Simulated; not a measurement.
# Cl8Pd2Ag4Ni, r2SCAN +U: a self-consistent calculation at fixed positions

Program: an electronic-structure code (development build), plane waves with its own PAW datasets. The cell is a crystal's, with a point defect. It was generated, and needn't be a real material.

## Input

Lengths are in Å, energies in eV and positions fractional. Keys for the starting density, mixing and convergence are left out.

```yaml
crystal:
  lattice:
    - [4.999708, 4.004963, 0.01026]
    - [4.964419, -3.960745, 0.049492]
    - [-0.047846, 0.039363, -8.061768]
  atoms:
    - { symbol: Cl, position: [0.781662, 0.751487, 0.996568] }
    - { symbol: Cl, position: [0.731264, 0.732252, 0.510433] }
    - { symbol: Cl, position: [0.2158, 0.200552, 0.006735] }
    - { symbol: Cl, position: [0.269926, 0.264454, 0.500821] }
    - { symbol: Pd, position: [0.979579, 0.998532, 0.008014], spin: 1.0 }
    - { symbol: Pd, position: [0.498217, 0.50657, 0.501868], spin: 1.0 }
    - { symbol: Ag, position: [0.961539, 0.5151, 0.784302] }
    - { symbol: Ag, position: [0.509676, 0.990426, 0.254212] }
    - { symbol: Ag, position: [0.009718, 0.506543, 0.265777] }
    - { symbol: Ag, position: [0.470504, 0.032321, 0.732455] }
    - { symbol: Cl, position: [0.776879, 0.186714, 0.796274] }
    - { symbol: Cl, position: [0.695562, 0.295262, 0.293148] }
    - { symbol: Cl, position: [0.167196, 0.803436, 0.190845] }
    - { symbol: Cl, position: [0.330522, 0.693895, 0.719103] }
    - { symbol: Ni, position: [0.409205, 0.522613, 0.060528], spin: 2.0 }
kpoints:
  mp_grid: { grid: [3, 3, 3], shift: [0.0, 0.0, 0.5] }
magnetization:
  spin_polarized: true
scf:
  occupations: { method: fermi_dirac }
hamiltonian:
  pseudopotentials: { kind: paw }
  xc: r2scan
  hubbard:
    sites:
      - { species: Ni, l: d, u_eff: 5.49 }
      - { species: Pd, l: d, u_eff: 0.96 }
    projectors: atomic
total_charge: -1
basis:
  ecutwfc: 500
```

## Result

- Free energy: -58896.5486 eV per cell, -3926.4366 eV per atom (its zero depends on the PAW datasets)
- Energy extrapolated to zero smearing: -58896.5379 eV per cell
- Valence electrons: 187
- k-points at the start of the run: 14
- Spin: collinear
- Total spin moment of the cell: about 3.0 μB

Electrons near each atom are the smooth valence density's integral over a sphere (radii in Å: Cl 1.28, Pd 1.40, Ag 1.40, Ni 1.38). The spheres may overlap, only waves up to 11 Å⁻¹ are summed, and the values aren't ionic charges. The spin moments are the program's own, from other spheres that don't overlap.

| Atom | Electrons | Spin moment, μB |
|---|---|---|
| Cl 1 | 6.43 | 0.06 |
| Cl 2 | 6.33 | 0.07 |
| Cl 3 | 6.41 | 0.04 |
| Cl 4 | 6.33 | 0.07 |
| Pd 5 | 17.89 | 0.49 |
| Pd 6 | 17.59 | 0.61 |
| Ag 7 | 17.96 | 0.00 |
| Ag 8 | 17.91 | 0.00 |
| Ag 9 | 17.98 | 0.00 |
| Ag 10 | 18.04 | 0.00 |
| Cl 11 | 6.36 | 0.06 |
| Cl 12 | 6.34 | 0.07 |
| Cl 13 | 6.54 | 0.07 |
| Cl 14 | 6.37 | 0.07 |
| Ni 15 | 17.04 | 0.98 |

Long-wave Fourier components of the smooth valence density, as its integral over the cell times exp(-iG·r), in electrons:

| h k l | d, Å | Re | Im |
|---|---|---|---|
| 0 0 1 | 8.061 | 16.6 | -6.76 |
| 1 0 0 | 6.249 | -14.3 | -5.00 |
| 0 1 0 | 6.194 | -15.5 | 3.34 |
| 1 1 0 | 4.982 | -18.7 | 7.90 |
| 0 1 -1 | 4.948 | 13.3 | -1.49 |
| 1 0 1 | 4.939 | 22.8 | -4.15 |
| 1 0 -1 | 4.938 | 31.8 | -6.38 |
| 0 1 1 | 4.876 | 19.3 | 8.09 |
| 1 1 -1 | 4.261 | 7.89 | 12.3 |
| 1 1 1 | 4.215 | 21.2 | 1.61 |
| 0 0 2 | 4.030 | -15.8 | -6.32 |
| 1 -1 0 | 3.983 | -13.5 | 2.14 |
| 1 -1 1 | 3.585 | 14.5 | 5.09 |
| 1 -1 -1 | 3.557 | 5.03 | 10.3 |

This state isn't known to be the ground state.
